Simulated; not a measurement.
# O2NaRu, LDA with spin-orbit coupling: a self-consistent calculation at fixed positions

Program: an electronic-structure code (development build), plane waves with its own PAW datasets. The cell is a known structure type with other elements put in, then strained and with its atoms displaced. It was generated, and needn't be a real material.

## Input

Lengths are in Å, energies in eV and positions fractional. Keys for the starting density, mixing and convergence are left out.

```yaml
crystal:
  lattice:
    - [2.73295, 0.014641, 0.023302]
    - [1.394068, 5.158368, 0.022014]
    - [1.391763, -0.019372, 3.258351]
  atoms:
    - { symbol: O, position: [0.44089, 0.240296, 0.929481] }
    - { symbol: O, position: [0.555338, 0.760053, 0.081738] }
    - { symbol: Na, position: [0.028315, 0.50916, 0.466197] }
    - { symbol: Ru, position: [0.994422, 0.04016, 0.960218], spin: 2, spin_axis: [0.99995, 0.00536, 0.00853] }
kpoints:
  mp_grid: { grid: [7, 4, 6], shift: [0.5, 0.5, 0.5] }
magnetization:
  noncollinear: true
  spin_orbit: true
scf:
  occupations: { method: fermi_dirac, width: 0.0105 }
hamiltonian:
  pseudopotentials: { kind: paw_fr }
  xc: lda
basis:
  ecutwfc: 420
```

## Result

- Free energy: -8334.0322 eV per cell, -2083.5081 eV per atom (its zero depends on the PAW datasets)
- Energy extrapolated to zero smearing: -8334.0318 eV per cell
- Valence electrons: 37
- k-points at the start of the run: 168
- Spin: spinor wavefunctions, with every site's spin moment under 0.01 μB

Electrons near each atom are the smooth valence density's integral over a sphere (radii in Å: O 0.95, Na 1.40, Ru 1.40). The spheres may overlap, only waves up to 11 Å⁻¹ are summed, and the values aren't ionic charges.

| Atom | Electrons |
|---|---|
| O 1 | 6.05 |
| O 2 | 5.65 |
| Na 3 | 8.62 |
| Ru 4 | 16.63 |

Long-wave Fourier components of the smooth valence density, as the integral over the cell of the density times exp(-iG·r), in electrons:

| h k l | d, Å | Re | Im |
|---|---|---|---|
| 0 1 0 | 5.151 | 5.56 | -2.72 |
| 0 0 1 | 3.246 | 11.3 | 0.70 |
| 0 1 -1 | 2.754 | 10.4 | -6.04 |
| 0 1 1 | 2.739 | 19.2 | 0.83 |
| 0 2 0 | 2.575 | 5.49 | -4.80 |
| 1 1 1 | 2.465 | 7.98 | 0.24 |
| 1 0 1 | 2.456 | -3.62 | 2.16 |
| 1 1 0 | 2.440 | -1.39 | -0.33 |
| 1 0 0 | 2.426 | 6.64 | -0.86 |
| 1 2 1 | 2.046 | 4.04 | -0.99 |
| 1 2 0 | 2.035 | 16.0 | -4.22 |
| 1 -1 1 | 2.031 | 14.9 | 3.51 |
| 0 2 -1 | 2.024 | -6.44 | -2.55 |
| 0 2 1 | 2.011 | -4.70 | -1.82 |

This state isn't known to be the ground state.
